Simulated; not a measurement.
# Ca7N2Tl3, PBE: a self-consistent calculation at fixed positions

Program: an electronic-structure code (development build), plane waves with its own PAW datasets. The cell is disordered. It was generated, and needn't be a real material.

## Input

Lengths are in Å, energies in eV and positions fractional. Keys for the starting density, mixing and convergence are left out.

```yaml
crystal:
  lattice:
    - [7.085913, 0.816771, 0.144946]
    - [-1.591957, 7.304592, 1.205336]
    - [0.661294, 1.457826, 6.113184]
  atoms:
    - { symbol: Ca, position: [0.883973, 0.505535, 0.407599] }
    - { symbol: "N", position: [0.799457, 0.837566, 0.392325] }
    - { symbol: "N", position: [0.450186, 0.115485, 0.712468] }
    - { symbol: Ca, position: [0.467999, 0.43541, 0.902174] }
    - { symbol: Ca, position: [0.051658, 0.284877, 0.85415] }
    - { symbol: Ca, position: [0.176603, 0.87695, 0.049555] }
    - { symbol: Ca, position: [0.558331, 0.7286, 0.182759] }
    - { symbol: Tl, position: [0.046727, 0.084152, 0.360625] }
    - { symbol: Tl, position: [0.329587, 0.33719, 0.416471] }
    - { symbol: Tl, position: [0.760189, 0.041989, 0.738323] }
    - { symbol: Ca, position: [0.314061, 0.813137, 0.580475] }
    - { symbol: Ca, position: [0.885479, 0.654123, 0.851073] }
kpoints:
  mp_grid: { grid: [3, 3, 3], shift: [0.5, 0.0, 0.5] }
magnetization:
  spin_polarized: false
scf:
  occupations: { method: fermi_dirac }
  lower_state_search: "off"
hamiltonian:
  pseudopotentials: { kind: paw }
  xc: pbe
basis:
  ecutwfc: 420
```

## Result

- Free energy: -47812.7204 eV per cell, -3984.3934 eV per atom (its zero depends on the PAW datasets)
- Energy extrapolated to zero smearing: -47812.5647 eV per cell
- Valence electrons: 119
- k-points at the start of the run: 14
- Spin: not polarised

Electrons near each atom are the smooth valence density's integral over a sphere (radii in Å: Ca 1.40, N 1.02, Tl 1.40). The spheres may overlap, only waves up to 11 Å⁻¹ are summed, and the values aren't ionic charges.

| Atom | Electrons |
|---|---|
| Ca 1 | 8.49 |
| N 2 | 4.46 |
| N 3 | 4.51 |
| Ca 4 | 8.44 |
| Ca 5 | 8.57 |
| Ca 6 | 8.54 |
| Ca 7 | 8.60 |
| Tl 8 | 11.49 |
| Tl 9 | 11.43 |
| Tl 10 | 11.41 |
| Ca 11 | 8.49 |
| Ca 12 | 8.60 |

Long-wave Fourier components of the smooth valence density, as its integral over the cell times exp(-iG·r), in electrons:

| h k l | d, Å | Re | Im |
|---|---|---|---|
| 0 1 0 | 6.989 | 5.87 | 0.69 |
| 1 0 0 | 6.962 | 8.21 | -4.48 |
| 0 0 1 | 5.793 | -7.98 | 5.91 |
| 0 1 1 | 5.611 | 2.49 | 11.3 |
| 1 -1 0 | 5.383 | 17.9 | 2.74 |
| 1 0 1 | 4.960 | -9.61 | 0.30 |
| 1 1 0 | 4.579 | -2.18 | -4.34 |
| 1 1 1 | 4.508 | -8.64 | -4.35 |
| 1 -1 -1 | 4.241 | 1.25 | 12.8 |
| 1 0 -1 | 4.075 | 4.28 | 4.29 |
| 0 1 -1 | 3.813 | -11.2 | 2.99 |
| 1 -1 1 | 3.700 | -0.64 | -17.6 |
| 0 2 1 | 3.660 | 2.56 | 3.86 |
| 0 2 0 | 3.494 | -1.67 | 5.66 |

This state isn't known to be the ground state.
